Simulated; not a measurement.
# C8Sc6Ir2, a composed functional: a self-consistent calculation at fixed positions

Program: an electronic-structure code (development build), plane waves with its own PAW datasets. The cell matches entry 1536114 of the Crystallography Open Database, at 1.001 times its volume per atom.

## Input

Lengths are in Å, energies in eV and positions fractional. Keys for the starting density, mixing and convergence are left out.

```yaml
crystal:
  lattice:
    - [2.80095971, 6.12303518, 0.0]
    - [2.80095971, -6.12303518, 0.0]
    - [1.48285396, 0.0, -5.4018866]
  atoms:
    - { symbol: C, position: [0.2901, 0.5483, 0.9187] }
    - { symbol: C, position: [0.4517, 0.7099, 0.0813] }
    - { symbol: C, position: [0.7099, 0.4517, 0.0813] }
    - { symbol: C, position: [0.5483, 0.2901, 0.9187] }
    - { symbol: C, position: [0.0466, 0.7904, 0.4184] }
    - { symbol: C, position: [0.2096, 0.9534, 0.5816] }
    - { symbol: C, position: [0.9534, 0.2096, 0.5816] }
    - { symbol: C, position: [0.7904, 0.0466, 0.4184] }
    - { symbol: Sc, position: [0.18953, 0.81047, 0.0] }
    - { symbol: Sc, position: [0.81047, 0.18953, 0.0] }
    - { symbol: Sc, position: [0.30846, 0.69154, 0.5] }
    - { symbol: Sc, position: [0.69154, 0.30846, 0.5] }
    - { symbol: Sc, position: [0.761, 0.761, 0.7621] }
    - { symbol: Sc, position: [0.239, 0.239, 0.2379] }
    - { symbol: Ir, position: [0.27099, 0.27099, 0.72876] }
    - { symbol: Ir, position: [0.72901, 0.72901, 0.27124] }
kpoints:
  mp_grid: { grid: [4, 4, 4], shift: [0.5, 0.5, 0.0] }
magnetization:
  spin_polarized: false
scf:
  occupations: { method: fermi_dirac }
hamiltonian:
  pseudopotentials: { kind: paw }
  xc:
    exchange: { pbe: { weight: 1.0, kappa: 0.65, mu: 0.2631 } }
    correlation: { lyp: 1.0 }
basis:
  ecutwfc: 420
```

## Result

- Free energy: -38859.4103 eV per cell, -2428.7131 eV per atom (its zero depends on the PAW datasets)
- Energy extrapolated to zero smearing: -38859.3359 eV per cell
- Valence electrons: 132
- k-points at the start of the run: 22
- Spin: not polarised

Electrons near each atom are the smooth valence density's integral over a sphere (radii in Å: C 1.06, Sc 1.40, Ir 1.40). The spheres may overlap, only waves up to 11 Å⁻¹ are summed, and the values aren't ionic charges.

| Atom | Electrons |
|---|---|
| C 1 | 4.18 |
| C 2 | 4.18 |
| C 3 | 4.18 |
| C 4 | 4.18 |
| C 5 | 4.17 |
| C 6 | 4.17 |
| C 7 | 4.17 |
| C 8 | 4.17 |
| Sc 9 | 9.87 |
| Sc 10 | 9.87 |
| Sc 11 | 9.90 |
| Sc 12 | 9.90 |
| Sc 13 | 9.97 |
| Sc 14 | 9.97 |
| Ir 15 | 16.33 |
| Ir 16 | 16.33 |

Long-wave Fourier components of the smooth valence density, as its integral over the cell times exp(-iG·r), in electrons:

| h k l | d, Å | Re | Im |
|---|---|---|---|
| 1 -1 0 | 6.123 | 19.5 | 0.00 |
| 0 0 1 | 5.402 | -2.42 | 0.00 |
| 0 1 0 | 4.942 | -2.18 | 0.00 |
| 1 0 0 | 4.942 | -2.18 | 0.00 |
| 0 1 1 | 4.186 | 12.7 | 0.00 |
| 1 0 1 | 4.186 | 12.7 | 0.00 |
| 1 -1 1 | 4.051 | -1.98 | 0.00 |
| 1 -1 -1 | 4.051 | -1.98 | 0.00 |
| 0 1 -1 | 3.273 | -11.4 | 0.00 |
| 1 0 -1 | 3.273 | -11.4 | 0.00 |
| 1 -2 0 | 3.257 | -1.97 | 0.00 |
| 2 -1 0 | 3.257 | -1.97 | 0.00 |
| 2 -2 0 | 3.062 | 16.0 | 0.00 |
| 1 -2 -1 | 3.010 | -8.19 | 0.00 |

This state isn't known to be the ground state.
